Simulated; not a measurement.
# Se8Au4Sm4, r2SCAN: a self-consistent calculation at fixed positions

Program: an electronic-structure code (development build), plane waves with its own PAW datasets. The cell is a known structure type with other elements put in, then strained and with its atoms displaced. It was generated, and needn't be a real material.

## Input

Lengths are in Å, energies in eV and positions fractional. Keys for the starting density, mixing and convergence are left out.

```yaml
crystal:
  lattice:
    - [6.780834, 0.01059, 0.02601]
    - [0.01173, 7.601703, 0.003125]
    - [-0.863773, 0.001579, 7.169184]
  atoms:
    - { symbol: Se, position: [0.106416, 0.408048, 0.256351] }
    - { symbol: Se, position: [0.907819, 0.907887, 0.216707] }
    - { symbol: Se, position: [0.924665, 0.614509, 0.730633] }
    - { symbol: Se, position: [0.102003, 0.101557, 0.783721] }
    - { symbol: Au, position: [0.087677, 0.641923, 0.042372] }
    - { symbol: Au, position: [0.943175, 0.162845, 0.433394] }
    - { symbol: Au, position: [0.924774, 0.340607, 0.94823] }
    - { symbol: Au, position: [0.062905, 0.835743, 0.562878] }
    - { symbol: Sm, position: [0.309775, 0.054414, 0.198044] }
    - { symbol: Sm, position: [0.680477, 0.547417, 0.300915] }
    - { symbol: Sm, position: [0.708216, 0.952976, 0.798443] }
    - { symbol: Sm, position: [0.278803, 0.46507, 0.692905] }
    - { symbol: Se, position: [0.572738, 0.289878, 0.982176] }
    - { symbol: Se, position: [0.41523, 0.772908, 0.493428] }
    - { symbol: Se, position: [0.420109, 0.727381, 0.012047] }
    - { symbol: Se, position: [0.561602, 0.22936, 0.511844] }
kpoints:
  mp_grid: { grid: [3, 3, 3], shift: [0.5, 0.5, 0.0] }
magnetization:
  spin_polarized: false
scf:
  occupations: { method: fermi_dirac, width: 0.0267 }
  lower_state_search: standard
hamiltonian:
  pseudopotentials: { kind: paw }
  xc: r2scan
basis:
  ecutwfc: 500
```

## Result

- Free energy: -129508.5392 eV per cell, -8094.2837 eV per atom (its zero depends on the PAW datasets)
- Energy extrapolated to zero smearing: -129508.5031 eV per cell
- Valence electrons: 268
- k-points at the start of the run: 14
- Spin: not polarised

Electrons near each atom are the smooth valence density's integral over a sphere (radii in Å: Se 1.40, Au 1.40, Sm 1.40). The spheres may overlap, only waves up to 11 Å⁻¹ are summed, and the values aren't ionic charges.

| Atom | Electrons |
|---|---|
| Se 1 | 15.37 |
| Se 2 | 15.19 |
| Se 3 | 15.52 |
| Se 4 | 15.21 |
| Au 5 | 18.25 |
| Au 6 | 17.96 |
| Au 7 | 18.13 |
| Au 8 | 18.13 |
| Sm 9 | 13.62 |
| Sm 10 | 13.60 |
| Sm 11 | 13.62 |
| Sm 12 | 13.68 |
| Se 13 | 15.18 |
| Se 14 | 15.19 |
| Se 15 | 15.27 |
| Se 16 | 15.11 |

Long-wave Fourier components of the smooth valence density, as its integral over the cell times exp(-iG·r), in electrons:

| h k l | d, Å | Re | Im |
|---|---|---|---|
| 0 1 0 | 7.602 | -3.76 | 0.60 |
| 0 0 1 | 7.172 | 4.36 | 1.45 |
| 1 0 0 | 6.735 | 40.9 | -8.00 |
| 1 0 -1 | 5.221 | 3.77 | -3.96 |
| 0 1 1 | 5.219 | -21.9 | -1.65 |
| 0 1 -1 | 5.215 | -18.6 | -2.42 |
| 1 1 0 | 5.049 | 16.8 | 4.94 |
| 1 -1 0 | 5.033 | -15.4 | 3.17 |
| 1 0 1 | 4.649 | 1.06 | 5.12 |
| 1 1 -1 | 4.307 | 1.14 | -0.24 |
| 1 -1 -1 | 4.300 | -17.0 | 6.74 |
| 1 1 1 | 3.971 | -33.7 | -2.81 |
| 1 -1 1 | 3.961 | -22.0 | -0.87 |
| 0 2 0 | 3.801 | -18.5 | -1.93 |

This state isn't known to be the ground state.
